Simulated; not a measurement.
# Tl2Sn2, PBE: a self-consistent calculation at fixed positions

Program: an electronic-structure code (development build), plane waves with its own PAW datasets. The cell is strained, with displaced atoms. It was generated, and needn't be a real material.

## Input

Lengths are in Å, energies in eV and positions fractional. Keys for the starting density, mixing and convergence are left out.

```yaml
crystal:
  lattice:
    - [5.016199, -0.030716, -0.036609]
    - [-0.030716, 5.04685, 0.163409]
    - [-0.031331, 0.13985, 4.226934]
  atoms:
    - { symbol: Tl, position: [0.508059, 0.503937, 0.012913] }
    - { symbol: Sn, position: [0.987323, 0.513133, 0.483614] }
    - { symbol: Sn, position: [0.515462, 0.004711, 0.498452] }
    - { symbol: Tl, position: [0.986421, 0.014857, 0.012233] }
kpoints:
  mp_grid: { grid: [4, 4, 4], shift: [0.5, 0.5, 0.0] }
magnetization:
  spin_polarized: false
scf:
  occupations: { method: fermi_dirac }
  lower_state_search: "off"
hamiltonian:
  pseudopotentials: { kind: paw }
  xc: pbe
basis:
  ecutwfc: 420
```

## Result

- Free energy: -34936.1506 eV per cell, -8734.0377 eV per atom (its zero depends on the PAW datasets)
- Energy extrapolated to zero smearing: -34936.1093 eV per cell
- Valence electrons: 54
- k-points at the start of the run: 32
- Spin: not polarised

Electrons near each atom are the smooth valence density's integral over a sphere (radii in Å: Tl 1.40, Sn 1.40). The spheres may overlap, only waves up to 11 Å⁻¹ are summed, and the values aren't ionic charges.

| Atom | Electrons |
|---|---|
| Tl 1 | 11.31 |
| Sn 2 | 12.14 |
| Sn 3 | 12.14 |
| Tl 4 | 11.31 |

Long-wave Fourier components of the smooth valence density, as its integral over the cell times exp(-iG·r), in electrons:

| h k l | d, Å | Re | Im |
|---|---|---|---|
| 0 1 0 | 5.038 | -0.01 | -0.10 |
| 1 0 0 | 5.016 | -0.01 | 3.33 |
| 0 0 1 | 4.220 | -2.21 | -2.59 |
| 1 -1 0 | 3.575 | -2.27 | 0.36 |
| 1 1 0 | 3.534 | -2.24 | 0.52 |
| 0 1 1 | 3.344 | -0.07 | -0.14 |
| 1 0 -1 | 3.252 | -0.14 | 0.25 |
| 1 0 1 | 3.207 | 0.17 | -1.28 |
| 0 1 -1 | 3.136 | -0.13 | -1.75 |
| 1 -1 -1 | 2.807 | 27.8 | 1.83 |
| 1 1 1 | 2.759 | 27.4 | -1.63 |
| 1 1 -1 | 2.663 | 26.4 | -1.31 |
| 1 -1 1 | 2.655 | 26.0 | 1.45 |
| 0 2 0 | 2.519 | 24.6 | -2.84 |

This state isn't known to be the ground state.
